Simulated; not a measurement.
# InNSc3, PBE: a self-consistent calculation at fixed positions

Program: an electronic-structure code (development build), plane waves with its own PAW datasets. The cell is strained, with displaced atoms. It was generated, and needn't be a real material.

## Input

Lengths are in Å, energies in eV and positions fractional. Keys for the starting density, mixing and convergence are left out.

```yaml
crystal:
  lattice:
    - [4.434541, 0.034787, -0.046552]
    - [0.034787, 4.441975, 0.043496]
    - [-0.046552, 0.043496, 4.509161]
  atoms:
    - { symbol: In, position: [0.992059, 0.997947, 0.998113] }
    - { symbol: "N", position: [0.502172, 0.492803, 0.490484] }
    - { symbol: Sc, position: [0.50501, 0.498523, 0.991794] }
    - { symbol: Sc, position: [0.000953, 0.503788, 0.493545] }
    - { symbol: Sc, position: [0.497289, 0.998653, 0.506247] }
kpoints:
  mp_grid: { grid: [4, 4, 4], shift: [0.0, 0.5, 0.5] }
magnetization:
  spin_polarized: false
scf:
  occupations: { method: fermi_dirac }
  lower_state_search: "off"
hamiltonian:
  pseudopotentials: { kind: paw }
  xc: pbe
basis:
  ecutwfc: 420
```

## Result

- Free energy: -12394.8699 eV per cell, -2478.9740 eV per atom (its zero depends on the PAW datasets)
- Energy extrapolated to zero smearing: -12394.8314 eV per cell
- Valence electrons: 51
- k-points at the start of the run: 32
- Spin: not polarised

Electrons near each atom are the smooth valence density's integral over a sphere (radii in Å: In 1.40, N 1.02, Sc 1.40). The spheres may overlap, only waves up to 11 Å⁻¹ are summed, and the values aren't ionic charges.

| Atom | Electrons |
|---|---|
| In 1 | 11.65 |
| N 2 | 4.91 |
| Sc 3 | 9.68 |
| Sc 4 | 9.72 |
| Sc 5 | 9.71 |

Long-wave Fourier components of the smooth valence density, as its integral over the cell times exp(-iG·r), in electrons:

| h k l | d, Å | Re | Im |
|---|---|---|---|
| 0 0 1 | 4.508 | -2.54 | 0.29 |
| 0 1 0 | 4.441 | -2.53 | 0.13 |
| 1 0 0 | 4.433 | -2.54 | 0.63 |
| 0 1 1 | 3.195 | 4.99 | 0.50 |
| 1 0 -1 | 3.195 | 5.01 | 1.27 |
| 1 1 0 | 3.163 | 4.93 | 0.50 |
| 0 1 -1 | 3.133 | 4.90 | -0.50 |
| 1 0 1 | 3.128 | 4.88 | 0.15 |
| 1 -1 0 | 3.113 | 4.85 | -0.36 |
| 1 -1 -1 | 2.596 | 20.1 | 0.16 |
| 1 1 -1 | 2.590 | 20.0 | -0.02 |
| 1 1 1 | 2.588 | 20.0 | 0.35 |
| 1 -1 1 | 2.528 | 19.5 | 0.52 |
| 0 0 2 | 2.254 | 22.3 | 0.94 |

This state isn't known to be the ground state.
